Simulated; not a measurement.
# Co2CrGa, HSE06: a self-consistent calculation at fixed positions

Program: an electronic-structure code (development build), plane waves with its own PAW datasets. The cell matches entry 1524165 of the Crystallography Open Database, at 1.036 times its volume per atom.

## Input

Lengths are in Å, energies in eV and positions fractional. Keys for the starting density, mixing and convergence are left out.

```yaml
crystal:
  lattice:
    - [0.0, 2.937266, 2.937266]
    - [2.937266, 0.0, 2.937266]
    - [2.937266, 2.937266, 0.0]
  atoms:
    - { symbol: Co, position: [0.25, 0.25, 0.25] }
    - { symbol: Co, position: [0.75, 0.75, 0.75] }
    - { symbol: Cr, position: [0.0, 0.0, 0.0] }
    - { symbol: Ga, position: [0.5, 0.5, 0.5] }
kpoints:
  mp_grid: { grid: [3, 3, 3], shift: [0, 0, 0] }
magnetization:
  spin_polarized: false
scf:
  occupations: { method: fermi_dirac }
hamiltonian:
  pseudopotentials: { kind: paw }
  xc: hse06
basis:
  ecutwfc: 420
```

## Result

The hybrid ran on the mesh above. Its free energy and density were then corrected to a 5×5×5 mesh, by adding the change that a PBE run showed between the two meshes.

- Free energy: -17405.0599 eV per cell, -4351.2650 eV per atom (its zero depends on the PAW datasets)
- Valence electrons: 61
- k-points at the start of the run: 4
- Spin: not polarised

Electrons near each atom are the smooth valence density's integral over a sphere (radii in Å: Co 1.39, Cr 1.40, Ga 1.40). The spheres may overlap, only waves up to 11 Å⁻¹ are summed, and the values aren't ionic charges.

| Atom | Electrons |
|---|---|
| Co 1 | 17.01 |
| Co 2 | 17.01 |
| Cr 3 | 13.56 |
| Ga 4 | 12.47 |

Long-wave Fourier components of the smooth valence density, as its integral over the cell times exp(-iG·r), in electrons:

| h k l | d, Å | Re | Im |
|---|---|---|---|
| 0 0 1 | 3.392 | 0.38 | 0.00 |
| 0 1 0 | 3.392 | 0.38 | 0.00 |
| 1 0 0 | 3.392 | 0.38 | 0.00 |
| 1 1 1 | 3.392 | 0.38 | 0.00 |
| 0 1 1 | 2.937 | -6.93 | 0.00 |
| 1 0 1 | 2.937 | -6.93 | 0.00 |
| 1 1 0 | 2.937 | -6.93 | 0.00 |
| 1 2 1 | 2.077 | 33.7 | 0.00 |
| 2 1 1 | 2.077 | 33.7 | 0.00 |
| 0 1 -1 | 2.077 | 33.7 | 0.00 |
| 1 0 -1 | 2.077 | 33.7 | 0.00 |
| 1 1 2 | 2.077 | 33.7 | 0.00 |
| 1 -1 0 | 2.077 | 33.7 | 0.00 |
| 0 1 2 | 1.771 | -0.66 | 0.00 |

This state isn't known to be the ground state.
